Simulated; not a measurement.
# Fe2Re4Te2O12, PBE +U: a self-consistent calculation at fixed positions

Program: an electronic-structure code (development build), plane waves with its own PAW datasets. The cell is a known structure type with other elements put in, at an estimated volume. It was generated, and needn't be a real material.

## Input

Lengths are in Å, energies in eV and positions fractional. Keys for the starting density, mixing and convergence are left out.

```yaml
crystal:
  lattice:
    - [2.60654022, 1.5048839, 4.25506377]
    - [-5.21308043, 3.00976779, 8.51012754]
    - [0.0, -3.00977681, 4.25506377]
  atoms:
    - { symbol: Fe, position: [0.0, 0.0, 0.0], spin: 4.0 }
    - { symbol: Fe, position: [0.0, 0.5, 0.0], spin: 4.0 }
    - { symbol: Re, position: [0.25004, 0.12502, 0.25004], spin: -2.0 }
    - { symbol: Re, position: [0.25004, 0.62502, 0.25004], spin: -2.0 }
    - { symbol: Re, position: [0.74996, 0.37498, 0.74996], spin: -2.0 }
    - { symbol: Re, position: [0.74996, 0.87498, 0.74996], spin: -2.0 }
    - { symbol: Te, position: [0.5, 0.25, 0.5] }
    - { symbol: Te, position: [0.5, 0.75, 0.5] }
    - { symbol: O, position: [0.7347, 0.36735, 0.2654] }
    - { symbol: O, position: [0.7347, 0.86735, 0.2654] }
    - { symbol: O, position: [0.2654, 0.36735, 0.7347] }
    - { symbol: O, position: [0.2654, 0.86735, 0.7347] }
    - { symbol: O, position: [0.7347, 0.1327, 0.7347] }
    - { symbol: O, position: [0.7347, 0.6327, 0.7347] }
    - { symbol: O, position: [0.7346, 0.13265, 0.2653] }
    - { symbol: O, position: [0.7346, 0.63265, 0.2653] }
    - { symbol: O, position: [0.2653, 0.13265, 0.7346] }
    - { symbol: O, position: [0.2653, 0.63265, 0.7346] }
    - { symbol: O, position: [0.2653, 0.3673, 0.2653] }
    - { symbol: O, position: [0.2653, 0.8673, 0.2653] }
kpoints:
  mp_grid: { grid: [4, 2, 4], shift: [0.0, 0.5, 0.0] }
magnetization:
  spin_polarized: true
scf:
  occupations: { method: gaussian, width: 0.2781 }
hamiltonian:
  pseudopotentials: { kind: paw }
  xc: pbe
  hubbard:
    projectors: all-electron-ortho-atomic
    sites: [{ species: Fe, l: d, u: 3.86, j: 0.94 }]
total_charge: -1
basis:
  ecutwfc: 420
```

## Result

- Free energy: -73135.2805 eV per cell, -3656.7640 eV per atom (its zero depends on the PAW datasets)
- Energy extrapolated to zero smearing: -73135.2117 eV per cell
- Valence electrons: 197
- k-points at the start of the run: 16 (the crystal's symmetry wasn't imposed)
- Spin: collinear
- Total spin moment of the cell: about 0.0 μB

Electrons near each atom are the smooth valence density's integral over a sphere (radii in Å: Fe 1.40, Re 1.40, Te 1.40, O 0.95). The spheres may overlap, only waves up to 11 Å⁻¹ are summed, and the values aren't ionic charges. The spin moments are the program's own, from other spheres that don't overlap.

| Atom | Electrons | Spin moment, μB |
|---|---|---|
| Fe 1 | 16.56 | 0.00 |
| Fe 2 | 16.56 | 0.00 |
| Re 3 | 13.21 | -3.31 |
| Re 4 | 13.21 | 3.31 |
| Re 5 | 13.21 | -3.31 |
| Re 6 | 13.21 | 3.31 |
| Te 7 | 18.29 | 0.00 |
| Te 8 | 18.29 | 0.00 |
| O 9 | 5.98 | -0.07 |
| O 10 | 5.98 | 0.07 |
| O 11 | 5.98 | -0.06 |
| O 12 | 5.98 | 0.06 |
| O 13 | 5.98 | -0.06 |
| O 14 | 5.98 | 0.06 |
| O 15 | 5.98 | -0.06 |
| O 16 | 5.98 | 0.06 |
| O 17 | 5.98 | -0.07 |
| O 18 | 5.98 | 0.07 |
| O 19 | 5.98 | -0.06 |
| O 20 | 5.98 | 0.06 |

Long-wave Fourier components of the smooth valence density, as its integral over the cell times exp(-iG·r), in electrons:

| h k l | d, Å | Re | Im |
|---|---|---|---|
| 0 0 1 | 4.256 | -2.85 | 0.00 |
| 1 0 0 | 4.256 | -2.87 | 0.00 |
| 0 2 0 | 4.256 | -2.85 | 0.00 |
| 1 2 1 | 4.255 | -2.75 | 0.00 |
| 0 2 1 | 3.686 | 27.2 | 0.00 |
| 1 0 1 | 3.686 | 27.2 | 0.00 |
| 1 2 0 | 3.686 | 27.2 | 0.00 |
| 1 0 -1 | 2.607 | 49.6 | 0.00 |
| 0 2 -1 | 2.607 | 49.6 | 0.00 |
| 1 -2 0 | 2.607 | 49.5 | 0.00 |
| 1 2 2 | 2.606 | 49.7 | 0.00 |
| 2 2 1 | 2.606 | 49.6 | 0.00 |
| 1 4 1 | 2.606 | 49.6 | 0.00 |
| 1 -2 -1 | 2.223 | 6.09 | 0.00 |

This state isn't known to be the ground state.
